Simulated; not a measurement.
# As6Zn8Na2, r2SCAN: a self-consistent calculation at fixed positions

Program: an electronic-structure code (development build), plane waves with its own PAW datasets. The cell is a known structure type with other elements put in, at an estimated volume. It was generated, and needn't be a real material.

## Input

Lengths are in Å, energies in eV and positions fractional. Keys for the starting density, mixing and convergence are left out.

```yaml
crystal:
  lattice:
    - [4.274977, 0.0, 0.0]
    - [2.137484, 3.702241, 0.0]
    - [0.0, 0.0, 22.566633]
  atoms:
    - { symbol: As, position: [0.66666, 0.66667, 0.75] }
    - { symbol: As, position: [0.33333, 0.33333, 0.25] }
    - { symbol: As, position: [0.66666, 0.66667, 0.0858] }
    - { symbol: As, position: [0.33333, 0.33333, 0.5858] }
    - { symbol: As, position: [0.66666, 0.66667, 0.4142] }
    - { symbol: As, position: [0.33333, 0.33334, 0.9142] }
    - { symbol: Zn, position: [0.66666, 0.66667, 0.61404] }
    - { symbol: Zn, position: [0.33333, 0.33333, 0.11404] }
    - { symbol: Zn, position: [0.66666, 0.66667, 0.88596] }
    - { symbol: Zn, position: [0.33333, 0.33334, 0.38596] }
    - { symbol: Zn, position: [0.66666, 0.66667, 0.19542] }
    - { symbol: Zn, position: [0.33333, 0.33333, 0.69542] }
    - { symbol: Zn, position: [0.66666, 0.66667, 0.30458] }
    - { symbol: Zn, position: [0.33333, 0.33334, 0.80458] }
    - { symbol: Na, position: [0.0, 0.0, 0.0] }
    - { symbol: Na, position: [0.0, 0.0, 0.5] }
kpoints:
  mp_grid: { grid: [5, 5, 1], shift: [0.0, 0.0, 0.0] }
magnetization:
  spin_polarized: false
scf:
  occupations: { method: fermi_dirac }
  lower_state_search: "off"
hamiltonian:
  pseudopotentials: { kind: paw }
  xc: r2scan
basis:
  ecutwfc: 500
```

## Result

- Free energy: -58774.9300 eV per cell, -3673.4331 eV per atom (its zero depends on the PAW datasets)
- Energy extrapolated to zero smearing: -58774.9123 eV per cell
- Valence electrons: 204
- k-points at the start of the run: 5
- Spin: not polarised

Electrons near each atom are the smooth valence density's integral over a sphere (radii in Å: As 1.40, Zn 1.40, Na 1.40). The spheres may overlap, only waves up to 11 Å⁻¹ are summed, and the values aren't ionic charges.

| Atom | Electrons |
|---|---|
| As 1 | 13.98 |
| As 2 | 13.98 |
| As 3 | 14.19 |
| As 4 | 14.19 |
| As 5 | 14.19 |
| As 6 | 14.19 |
| Zn 7 | 11.16 |
| Zn 8 | 11.16 |
| Zn 9 | 11.16 |
| Zn 10 | 11.16 |
| Zn 11 | 11.22 |
| Zn 12 | 11.22 |
| Zn 13 | 11.22 |
| Zn 14 | 11.22 |
| Na 15 | 8.20 |
| Na 16 | 8.20 |

Long-wave Fourier components of the smooth valence density, as its integral over the cell times exp(-iG·r), in electrons:

| h k l | d, Å | Re | Im |
|---|---|---|---|
| 0 0 2 | 11.283 | -13.7 | 0.00 |
| 0 0 4 | 5.642 | -19.4 | 0.00 |
| 0 0 6 | 3.761 | -52.2 | 0.00 |
| 1 0 0 | 3.702 | -57.1 | 0.00 |
| 1 1 0 | 3.702 | -57.1 | 0.00 |
| 0 1 0 | 3.702 | -57.1 | 0.00 |
| 1 1 1 | 3.653 | -9.76 | 0.00 |
| 1 1 -1 | 3.653 | 9.76 | 0.00 |
| 0 1 1 | 3.653 | 9.76 | 0.00 |
| 0 1 -1 | 3.653 | -9.76 | 0.00 |
| 1 0 1 | 3.653 | 9.76 | 0.00 |
| 1 0 -1 | 3.653 | -9.76 | 0.00 |
| 1 1 2 | 3.518 | 26.2 | 0.00 |
| 1 1 -2 | 3.518 | 26.2 | 0.00 |

This state isn't known to be the ground state.
